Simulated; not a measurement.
# Br, r2SCAN: a self-consistent calculation at fixed positions

Program: an electronic-structure code (development build), plane waves with its own PAW datasets. The system is an isolated atom, molecule or cluster in a periodic box.

## Input

Lengths are in Å, energies in eV and positions fractional. Keys for the starting density, mixing and convergence are left out.

```yaml
crystal:
  lattice:
    - [11.061855, 0.0, 0.0]
    - [0.0, 10.210881, 0.0]
    - [0.0, 0.0, 11.852224]
  atoms:
    - { symbol: Br, position: [0.644341, 0.007279, 0.010432] }
kpoints:
  mp_grid: { grid: [1, 1, 1], shift: [0.0, 0.0, 0.0] }
magnetization:
  spin_polarized: false
scf:
  occupations: { method: gaussian, width: 0.0558 }
  lower_state_search: "off"
hamiltonian:
  pseudopotentials: { kind: paw }
  xc: r2scan
basis:
  ecutwfc: 500
```

## Result

- Free energy: -2791.0684 eV per cell, -2791.0684 eV per atom (its zero depends on the PAW datasets)
- Energy extrapolated to zero smearing: -2791.0389 eV per cell
- Valence electrons: 7
- k-points at the start of the run: 1
- Spin: not polarised

Electrons near each atom are the smooth valence density's integral over a sphere (radii in Å: Br 1.40). The spheres may overlap, only waves up to 11 Å⁻¹ are summed, and the values aren't ionic charges.

| Atom | Electrons |
|---|---|
| Br 1 | 5.72 |

Long-wave Fourier components of the smooth valence density, as its integral over the cell times exp(-iG·r), in electrons:

| h k l | d, Å | Re | Im |
|---|---|---|---|
| 0 0 1 | 11.852 | 6.58 | -0.43 |
| 1 0 0 | 11.062 | -4.02 | 5.14 |
| 0 1 0 | 10.211 | 6.45 | -0.29 |
| 1 0 1 | 8.087 | -3.46 | 5.08 |
| 1 0 -1 | 8.087 | -4.10 | 4.59 |
| 0 1 1 | 7.736 | 6.04 | -0.68 |
| 0 1 -1 | 7.736 | 6.08 | 0.12 |
| 1 1 0 | 7.503 | -3.49 | 4.91 |
| 1 -1 0 | 7.503 | -3.93 | 4.57 |
| 1 1 1 | 6.340 | -2.98 | 4.83 |
| 1 1 -1 | 6.340 | -3.59 | 4.40 |
| 1 -1 1 | 6.340 | -3.41 | 4.54 |
| 1 -1 -1 | 6.340 | -3.97 | 4.06 |
| 0 0 2 | 5.926 | 5.46 | -0.72 |

This state isn't known to be the ground state.
